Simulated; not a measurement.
# Fe4C4O12, PBE +U: a self-consistent calculation at fixed positions

Program: an electronic-structure code (development build), plane waves with its own PAW datasets. The cell matches entry 9015604 of the Crystallography Open Database, at 1.028 times its volume per atom.

## Input

Lengths are in Å, energies in eV and positions fractional. Keys for the starting density, mixing and convergence are left out.

```yaml
crystal:
  lattice:
    - [0.0, 2.63503866, 9.01434357]
    - [-2.28200628, -1.31751933, 9.01434357]
    - [2.28200628, -1.31751933, 9.01434357]
  atoms:
    - { symbol: Fe, position: [0.0, 0.0, 0.0], spin: 4.0 }
    - { symbol: Fe, position: [0.5, 0.5, 0.5], spin: 4.0 }
    - { symbol: Fe, position: [0.25, 0.25, 0.25], spin: 4.0 }
    - { symbol: Fe, position: [0.75, 0.75, 0.75], spin: 4.0 }
    - { symbol: C, position: [0.125, 0.125, 0.125] }
    - { symbol: C, position: [0.625, 0.625, 0.625] }
    - { symbol: C, position: [0.375, 0.375, 0.375] }
    - { symbol: C, position: [0.875, 0.875, 0.875] }
    - { symbol: O, position: [0.125, 0.845, 0.405] }
    - { symbol: O, position: [0.625, 0.345, 0.905] }
    - { symbol: O, position: [0.405, 0.125, 0.845] }
    - { symbol: O, position: [0.905, 0.625, 0.345] }
    - { symbol: O, position: [0.345, 0.905, 0.625] }
    - { symbol: O, position: [0.845, 0.405, 0.125] }
    - { symbol: O, position: [0.375, 0.655, 0.095] }
    - { symbol: O, position: [0.875, 0.155, 0.595] }
    - { symbol: O, position: [0.095, 0.375, 0.655] }
    - { symbol: O, position: [0.595, 0.875, 0.155] }
    - { symbol: O, position: [0.155, 0.595, 0.875] }
    - { symbol: O, position: [0.655, 0.095, 0.375] }
kpoints:
  mp_grid: { grid: [5, 5, 5], shift: [0.5, 0.5, 0.5] }
magnetization:
  spin_polarized: true
scf:
  occupations: { method: fermi_dirac }
  lower_state_search: full
hamiltonian:
  pseudopotentials: { kind: paw }
  xc: pbe
  hubbard:
    projectors: all-electron-ortho-atomic
    sites: [{ species: Fe, l: d, u_eff: 2.29 }]
basis:
  ecutwfc: 420
```

## Result

- Free energy: -25723.4385 eV per cell, -1286.1719 eV per atom (its zero depends on the PAW datasets)
- Energy extrapolated to zero smearing: -25723.4382 eV per cell
- Valence electrons: 152
- k-points at the start of the run: 63 (the crystal's symmetry wasn't imposed)
- Spin: collinear
- Total spin moment of the cell: about 0.0 μB

Electrons near each atom are the smooth valence density's integral over a sphere (radii in Å: Fe 1.40, C 1.06, O 0.95). The spheres may overlap, only waves up to 11 Å⁻¹ are summed, and the values aren't ionic charges. The spin moments are the program's own, from other spheres that don't overlap.

| Atom | Electrons | Spin moment, μB |
|---|---|---|
| Fe 1 | 16.06 | -3.28 |
| Fe 2 | 16.06 | -3.28 |
| Fe 3 | 16.06 | 3.28 |
| Fe 4 | 16.06 | 3.28 |
| C 5 | 6.09 | 0.00 |
| C 6 | 6.09 | 0.00 |
| C 7 | 6.09 | 0.00 |
| C 8 | 6.09 | 0.00 |
| O 9 | 6.07 | 0.00 |
| O 10 | 6.07 | 0.00 |
| O 11 | 6.07 | 0.00 |
| O 12 | 6.07 | 0.00 |
| O 13 | 6.07 | 0.00 |
| O 14 | 6.07 | 0.00 |
| O 15 | 6.07 | 0.00 |
| O 16 | 6.07 | 0.00 |
| O 17 | 6.07 | 0.00 |
| O 18 | 6.07 | 0.00 |
| O 19 | 6.07 | 0.00 |
| O 20 | 6.07 | 0.00 |

Long-wave Fourier components of the smooth valence density, as its integral over the cell times exp(-iG·r), in electrons:

| h k l | d, Å | Re | Im |
|---|---|---|---|
| 0 1 1 | 3.794 | 0.06 | 0.00 |
| 1 0 1 | 3.794 | -0.06 | 0.00 |
| 2 1 1 | 3.412 | 27.3 | 0.00 |
| 1 2 1 | 3.412 | 27.3 | 0.00 |
| 1 1 2 | 3.412 | 27.2 | 0.00 |
| 2 3 3 | 2.569 | 58.1 | 0.00 |
| 3 3 2 | 2.569 | 58.1 | 0.00 |
| 3 2 3 | 2.569 | 58.1 | 0.00 |
| 1 0 -1 | 2.282 | 24.6 | 0.00 |
| 1 -1 0 | 2.282 | 24.8 | 0.00 |
| 0 1 -1 | 2.282 | 24.6 | 0.00 |
| 4 4 4 | 2.254 | -10.1 | 0.00 |
| 4 3 3 | 2.232 | -0.38 | 0.00 |
| 3 4 3 | 2.232 | 0.38 | 0.00 |

This state isn't known to be the ground state.
